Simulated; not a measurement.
# V2O2, r2SCAN: a self-consistent calculation at fixed positions

Program: an electronic-structure code (development build), plane waves with its own PAW datasets. The cell is a known structure type with other elements put in, at an estimated volume. It was generated, and needn't be a real material.

## Input

Lengths are in Å, energies in eV and positions fractional. Keys for the starting density, mixing and convergence are left out.

```yaml
crystal:
  lattice:
    - [4.29975892, 2.14987946, 2.14987946]
    - [2.14987946, 4.29975892, 2.14987946]
    - [2.14987946, 2.14987946, 4.29975892]
  atoms:
    - { symbol: V, position: [0.0, 0.0, 0.0], spin: 3.0 }
    - { symbol: V, position: [0.5, 0.5, 0.5], spin: -3.0 }
    - { symbol: O, position: [0.25, 0.25, 0.25] }
    - { symbol: O, position: [0.75, 0.75, 0.75] }
kpoints:
  mp_grid: { grid: [7, 7, 7], shift: [0.0, 0.0, 0.0] }
magnetization:
  spin_polarized: true
scf:
  occupations: { method: fermi_dirac, width: 0.0187 }
hamiltonian:
  pseudopotentials: { kind: paw }
  xc: r2scan
basis:
  ecutwfc: 500
```

## Result

- Free energy: -6974.7507 eV per cell, -1743.6877 eV per atom (its zero depends on the PAW datasets)
- Energy extrapolated to zero smearing: -6974.7507 eV per cell
- Valence electrons: 38
- k-points at the start of the run: 44
- Spin: collinear
- Total spin moment of the cell: about 0.0 μB

Electrons near each atom are the smooth valence density's integral over a sphere (radii in Å: V 1.40, O 0.95). The spheres may overlap, only waves up to 11 Å⁻¹ are summed, and the values aren't ionic charges. The spin moments are the program's own, from other spheres that don't overlap.

| Atom | Electrons | Spin moment, μB |
|---|---|---|
| V 1 | 12.42 | 2.16 |
| V 2 | 12.42 | -2.16 |
| O 3 | 5.80 | 0.00 |
| O 4 | 5.80 | 0.00 |

Long-wave Fourier components of the smooth valence density, as its integral over the cell times exp(-iG·r), in electrons:

| h k l | d, Å | Re | Im |
|---|---|---|---|
| 2 2 2 | 2.482 | 6.77 | 0.00 |
| 0 1 1 | 2.482 | 6.75 | 0.00 |
| 1 0 1 | 2.482 | 6.75 | 0.00 |
| 1 1 0 | 2.482 | 6.75 | 0.00 |
| 1 1 2 | 2.150 | 19.3 | 0.00 |
| 1 2 1 | 2.150 | 19.3 | 0.00 |
| 2 1 1 | 2.150 | 19.3 | 0.00 |
| 3 2 3 | 1.520 | 11.6 | 0.00 |
| 3 3 2 | 1.520 | 11.6 | 0.00 |
| 0 1 -1 | 1.520 | 11.5 | 0.00 |
| 1 0 -1 | 1.520 | 11.5 | 0.00 |
| 1 -1 0 | 1.520 | 11.5 | 0.00 |
| 2 3 3 | 1.520 | 11.6 | 0.00 |
| 4 3 3 | 1.296 | 3.08 | 0.00 |

This state isn't known to be the ground state.
